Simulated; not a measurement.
# As4Th2, LDA: a self-consistent calculation at fixed positions

Program: an electronic-structure code (development build), plane waves with its own PAW datasets. The cell is a known structure type with other elements put in, at an estimated volume, with no exact symmetry. It was generated, and needn't be a real material.

## Input

Lengths are in Å, energies in eV and positions fractional. Keys for the starting density, mixing and convergence are left out.

```yaml
crystal:
  lattice:
    - [4.08931211, -0.02627616, 0.02329411]
    - [-0.02627616, 3.95474175, -0.03982722]
    - [0.04888465, -0.08358373, 8.51861052]
  atoms:
    - { symbol: As, position: [0.004511, 0.007088, 0.993063] }
    - { symbol: As, position: [0.492859, 0.491102, 0.007734] }
    - { symbol: As, position: [0.484266, 0.007719, 0.637636] }
    - { symbol: As, position: [0.019992, 0.495693, 0.357083] }
    - { symbol: Th, position: [0.508283, 0.003385, 0.284334] }
    - { symbol: Th, position: [0.987463, 0.498964, 0.721518] }
kpoints:
  mp_grid: { grid: [5, 5, 2], shift: [0.5, 0.0, 0.5] }
magnetization:
  spin_polarized: false
scf:
  occupations: { method: fermi_dirac }
  lower_state_search: "off"
hamiltonian:
  pseudopotentials: { kind: paw }
  xc: lda
basis:
  ecutwfc: 420
```

## Result

- Free energy: -44845.6956 eV per cell, -7474.2826 eV per atom (its zero depends on the PAW datasets)
- Energy extrapolated to zero smearing: -44845.6460 eV per cell
- Valence electrons: 84
- k-points at the start of the run: 25
- Spin: not polarised

Electrons near each atom are the smooth valence density's integral over a sphere (radii in Å: As 1.40, Th 1.40). The spheres may overlap, only waves up to 11 Å⁻¹ are summed, and the values aren't ionic charges.

| Atom | Electrons |
|---|---|
| As 1 | 14.03 |
| As 2 | 14.02 |
| As 3 | 14.31 |
| As 4 | 14.31 |
| Th 5 | 8.62 |
| Th 6 | 8.61 |

Long-wave Fourier components of the smooth valence density, as its integral over the cell times exp(-iG·r), in electrons:

| h k l | d, Å | Re | Im |
|---|---|---|---|
| 0 0 1 | 8.517 | 6.17 | -0.30 |
| 0 0 2 | 4.258 | 7.17 | 0.18 |
| 1 0 0 | 4.089 | -0.04 | -2.73 |
| 0 1 0 | 3.954 | 0.00 | -2.24 |
| 1 0 1 | 3.702 | 0.11 | -5.12 |
| 1 0 -1 | 3.670 | 0.94 | 6.53 |
| 0 1 -1 | 3.614 | -0.56 | -8.64 |
| 0 1 1 | 3.559 | -0.37 | 7.66 |
| 1 0 2 | 2.966 | -0.47 | 17.9 |
| 1 0 -2 | 2.933 | -0.97 | -19.2 |
| 0 1 -2 | 2.926 | 0.97 | 14.2 |
| 0 1 2 | 2.869 | 0.55 | -15.5 |
| 1 -1 0 | 2.861 | -6.70 | -0.04 |
| 0 0 3 | 2.839 | 39.9 | 0.51 |

This state isn't known to be the ground state.
